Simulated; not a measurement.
# K4Sb4Na2As2, a composed functional: a self-consistent calculation at fixed positions

Program: an electronic-structure code (development build), plane waves with its own PAW datasets. The cell is a known structure type with other elements put in, at an estimated volume. It was generated, and needn't be a real material.

## Input

Lengths are in Å, energies in eV and positions fractional. Keys for the starting density, mixing and convergence are left out.

```yaml
crystal:
  lattice:
    - [0.0, 0.0, 6.791523]
    - [6.81366, 0.0, 0.0]
    - [3.40683, 7.632611, -3.395762]
  atoms:
    - { symbol: K, position: [0.82266, 0.41528, 0.64532] }
    - { symbol: K, position: [0.17734, 0.58472, 0.35468] }
    - { symbol: K, position: [0.67734, 0.0606, 0.35468] }
    - { symbol: K, position: [0.32266, 0.9394, 0.64532] }
    - { symbol: Sb, position: [0.59868, 0.6155, 0.19736] }
    - { symbol: Sb, position: [0.40132, 0.3845, 0.80264] }
    - { symbol: Sb, position: [0.90132, 0.81286, 0.80264] }
    - { symbol: Sb, position: [0.09868, 0.18714, 0.19736] }
    - { symbol: Na, position: [0.25, 0.0, 0.0] }
    - { symbol: Na, position: [0.75, 0.0, 0.0] }
    - { symbol: As, position: [0.75, 0.5, 0.0] }
    - { symbol: As, position: [0.25, 0.5, 0.0] }
kpoints:
  mp_grid: { grid: [3, 3, 3], shift: [0.0, 0.0, 0.5] }
magnetization:
  spin_polarized: false
scf:
  occupations: { method: cold, width: 0.0173 }
  lower_state_search: "off"
hamiltonian:
  pseudopotentials: { kind: paw }
  xc: { exchange: pbe, correlation: none }
basis:
  ecutwfc: 420
```

## Result

- Free energy: -44284.0531 eV per cell, -3690.3378 eV per atom (its zero depends on the PAW datasets)
- Energy extrapolated to zero smearing: -44284.0531 eV per cell
- Valence electrons: 144
- k-points at the start of the run: 8
- Spin: not polarised

Electrons near each atom are the smooth valence density's integral over a sphere (radii in Å: K 1.40, Sb 1.40, Na 1.40, As 1.40). The spheres may overlap, only waves up to 11 Å⁻¹ are summed, and the values aren't ionic charges.

| Atom | Electrons |
|---|---|
| K 1 | 7.86 |
| K 2 | 7.86 |
| K 3 | 7.86 |
| K 4 | 7.86 |
| Sb 5 | 13.24 |
| Sb 6 | 13.24 |
| Sb 7 | 13.24 |
| Sb 8 | 13.24 |
| Na 9 | 8.41 |
| Na 10 | 8.41 |
| As 11 | 14.04 |
| As 12 | 14.04 |

Long-wave Fourier components of the smooth valence density, as its integral over the cell times exp(-iG·r), in electrons:

| h k l | d, Å | Re | Im |
|---|---|---|---|
| 0 0 1 | 7.633 | 43.0 | 0.00 |
| 0 1 0 | 6.222 | -19.0 | 0.00 |
| 0 1 1 | 6.222 | -19.0 | 0.00 |
| 0 1 2 | 4.077 | -7.51 | 0.00 |
| 0 1 -1 | 4.077 | -7.51 | 0.00 |
| 1 1 -1 | 4.069 | 21.1 | 0.00 |
| 1 -1 0 | 4.069 | 21.1 | 0.00 |
| 1 1 1 | 4.069 | -21.1 | 0.00 |
| 1 -1 -2 | 4.069 | -21.1 | 0.00 |
| 0 0 2 | 3.816 | -2.46 | 0.00 |
| 0 2 1 | 3.407 | -21.9 | 0.00 |
| 2 0 -1 | 3.396 | 26.1 | 0.00 |
| 0 2 0 | 3.111 | 35.9 | 0.00 |
| 0 2 2 | 3.111 | 35.9 | 0.00 |

This state isn't known to be the ground state.
